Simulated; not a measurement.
# TbB2Co3Zr2Si4, a composed functional: a self-consistent calculation at fixed positions

Program: an electronic-structure code (development build), plane waves with its own PAW datasets. The cell is a stack of two films. It was generated, and needn't be a real material.

## Input

Lengths are in Å, energies in eV and positions fractional. Keys for the starting density, mixing and convergence are left out.

```yaml
crystal:
  lattice:
    - [3.418882, 0.003424, -0.002887]
    - [0.004494, 4.490131, -0.010728]
    - [-0.010585, -0.029964, 12.541603]
  atoms:
    - { symbol: Tb, position: [0.074028, 0.441531, 0.312671] }
    - { symbol: B, position: [0.052833, 0.904285, 0.185868] }
    - { symbol: B, position: [0.998899, 0.443924, 0.073982] }
    - { symbol: Co, position: [0.514774, 0.918279, 0.309136] }
    - { symbol: Co, position: [0.517142, 0.197415, 0.132182] }
    - { symbol: Co, position: [0.546061, 0.694141, 0.121903] }
    - { symbol: Zr, position: [0.173914, 0.631563, 0.865589] }
    - { symbol: Zr, position: [0.671165, 0.158039, 0.546935] }
    - { symbol: Si, position: [0.175137, 0.161826, 0.690589] }
    - { symbol: Si, position: [0.667633, 0.662672, 0.691562] }
    - { symbol: Si, position: [0.162045, 0.638057, 0.572652] }
    - { symbol: Si, position: [0.686327, 0.161044, 0.821405] }
kpoints:
  mp_grid: { grid: [5, 4, 2], shift: [0.0, 0.0, 0.5] }
magnetization:
  spin_polarized: false
scf:
  occupations: { method: fermi_dirac, width: 0.0324 }
  lower_state_search: "off"
hamiltonian:
  pseudopotentials: { kind: paw }
  xc: { exchange: { pbe: 0.48, b88: 0.52 }, correlation: vwn5 }
basis:
  ecutwfc: 420
```

## Result

- Free energy: -36904.6738 eV per cell, -3075.3895 eV per atom (its zero depends on the PAW datasets)
- Energy extrapolated to zero smearing: -36904.6436 eV per cell
- Valence electrons: 116
- k-points at the start of the run: 20
- Spin: not polarised

Electrons near each atom are the smooth valence density's integral over a sphere (radii in Å: Tb 1.40, B 1.15, Co 1.39, Zr 1.40, Si 1.40). The spheres may overlap, only waves up to 11 Å⁻¹ are summed, and the values aren't ionic charges.

| Atom | Electrons |
|---|---|
| Tb 1 | 17.01 |
| B 2 | 2.79 |
| B 3 | 2.67 |
| Co 4 | 16.68 |
| Co 5 | 17.03 |
| Co 6 | 17.23 |
| Zr 7 | 10.03 |
| Zr 8 | 10.33 |
| Si 9 | 3.93 |
| Si 10 | 3.87 |
| Si 11 | 3.76 |
| Si 12 | 3.57 |

Long-wave Fourier components of the smooth valence density, as its integral over the cell times exp(-iG·r), in electrons:

| h k l | d, Å | Re | Im |
|---|---|---|---|
| 0 0 1 | 12.541 | 6.08 | -36.4 |
| 0 0 2 | 6.271 | -21.7 | -12.7 |
| 0 1 0 | 4.490 | -2.84 | 1.18 |
| 0 1 -1 | 4.234 | -7.54 | 10.5 |
| 0 1 1 | 4.221 | -6.76 | 5.52 |
| 0 0 3 | 4.181 | -6.84 | 1.66 |
| 0 1 -2 | 3.659 | 7.61 | 0.53 |
| 0 1 2 | 3.643 | -7.56 | -10.6 |
| 1 0 0 | 3.419 | -25.0 | 0.35 |
| 1 0 -1 | 3.300 | -12.5 | -22.0 |
| 1 0 1 | 3.297 | -10.3 | 17.1 |
| 0 0 4 | 3.135 | -29.1 | -31.0 |
| 0 1 -3 | 3.067 | -1.15 | 0.22 |
| 0 1 3 | 3.052 | -0.76 | 5.36 |

This state isn't known to be the ground state.
